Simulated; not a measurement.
# In16Ag7Au, a composed functional: a self-consistent calculation at fixed positions

Program: an electronic-structure code (development build), plane waves with its own PAW datasets. The cell is a crystal's, with a point defect. It was generated, and needn't be a real material.

## Input

Lengths are in Å, energies in eV and positions fractional. Keys for the starting density, mixing and convergence are left out.

```yaml
crystal:
  lattice:
    - [-6.986238, -0.082566, 5.789198]
    - [6.855419, 0.244587, 5.629026]
    - [0.163576, 6.989079, 0.099187]
  atoms:
    - { symbol: In, position: [0.411203, 0.096228, 0.161] }
    - { symbol: In, position: [0.426028, 0.57535, 0.65243] }
    - { symbol: In, position: [0.933752, 0.094226, 0.625443] }
    - { symbol: In, position: [0.935969, 0.575819, 0.145041] }
    - { symbol: In, position: [0.334927, 0.213672, 0.621805] }
    - { symbol: In, position: [0.300809, 0.691642, 0.130617] }
    - { symbol: In, position: [0.796836, 0.145899, 0.146388] }
    - { symbol: In, position: [0.836622, 0.662319, 0.660265] }
    - { symbol: In, position: [0.040247, 0.40636, 0.867545] }
    - { symbol: In, position: [0.073066, 0.924843, 0.345596] }
    - { symbol: In, position: [0.582776, 0.437411, 0.331461] }
    - { symbol: In, position: [0.572975, 0.946014, 0.8591] }
    - { symbol: In, position: [0.157652, 0.315914, 0.358085] }
    - { symbol: In, position: [0.141833, 0.806977, 0.866387] }
    - { symbol: In, position: [0.657913, 0.327781, 0.83236] }
    - { symbol: In, position: [0.693735, 0.816041, 0.343783] }
    - { symbol: Ag, position: [0.127927, 0.115274, 0.024884] }
    - { symbol: Ag, position: [0.146182, 0.638688, 0.490422] }
    - { symbol: Au, position: [0.591386, 0.141943, 0.457259] }
    - { symbol: Ag, position: [0.604187, 0.597734, 0.032079] }
    - { symbol: Ag, position: [0.383312, 0.37377, 0.036077] }
    - { symbol: Ag, position: [0.389584, 0.857815, 0.500293] }
    - { symbol: Ag, position: [0.875527, 0.351294, 0.563675] }
    - { symbol: Ag, position: [0.855112, 0.895617, 0.006212] }
kpoints:
  mp_grid: { grid: [2, 2, 3], shift: [0.0, 0.5, 0.0] }
magnetization:
  spin_polarized: false
scf:
  occupations: { method: fermi_dirac }
  lower_state_search: "off"
hamiltonian:
  pseudopotentials: { kind: paw }
  xc: { exchange: { b88: 0.36, slater: 0.64 }, correlation: pbe }
basis:
  ecutwfc: 420
```

## Result

- Free energy: -152937.0871 eV per cell, -6372.3786 eV per atom (its zero depends on the PAW datasets)
- Energy extrapolated to zero smearing: -152936.9576 eV per cell
- Valence electrons: 360
- k-points at the start of the run: 6
- Spin: not polarised

Electrons near each atom are the smooth valence density's integral over a sphere (radii in Å: In 1.40, Ag 1.40, Au 1.40). The spheres may overlap, only waves up to 11 Å⁻¹ are summed, and the values aren't ionic charges.

| Atom | Electrons |
|---|---|
| In 1 | 11.54 |
| In 2 | 11.39 |
| In 3 | 11.49 |
| In 4 | 11.40 |
| In 5 | 11.44 |
| In 6 | 11.44 |
| In 7 | 11.44 |
| In 8 | 11.37 |
| In 9 | 11.46 |
| In 10 | 11.42 |
| In 11 | 11.56 |
| In 12 | 11.35 |
| In 13 | 11.45 |
| In 14 | 11.45 |
| In 15 | 11.43 |
| In 16 | 11.40 |
| Ag 17 | 18.08 |
| Ag 18 | 18.07 |
| Au 19 | 17.89 |
| Ag 20 | 18.19 |
| Ag 21 | 18.18 |
| Ag 22 | 18.06 |
| Ag 23 | 18.23 |
| Ag 24 | 18.12 |

Long-wave Fourier components of the smooth valence density, as its integral over the cell times exp(-iG·r), in electrons:

| h k l | d, Å | Re | Im |
|---|---|---|---|
| 1 0 0 | 8.907 | -3.73 | -0.54 |
| 0 1 0 | 8.700 | -1.95 | -7.46 |
| 0 0 1 | 6.981 | 2.66 | -12.8 |
| 1 -1 0 | 6.914 | 1.33 | -2.99 |
| 1 1 0 | 5.706 | 11.0 | 6.74 |
| 0 1 1 | 5.589 | 4.02 | -8.06 |
| 1 0 -1 | 5.516 | 9.33 | -4.25 |
| 1 0 1 | 5.474 | -5.24 | 15.0 |
| 0 1 -1 | 5.311 | -1.76 | 11.2 |
| 1 -1 -1 | 5.033 | 68.1 | 11.2 |
| 1 -1 1 | 4.800 | 59.5 | -16.6 |
| 1 1 1 | 4.483 | 11.9 | 7.19 |
| 2 0 0 | 4.454 | 12.6 | -1.10 |
| 1 1 -1 | 4.356 | -7.40 | 3.75 |

This state isn't known to be the ground state.
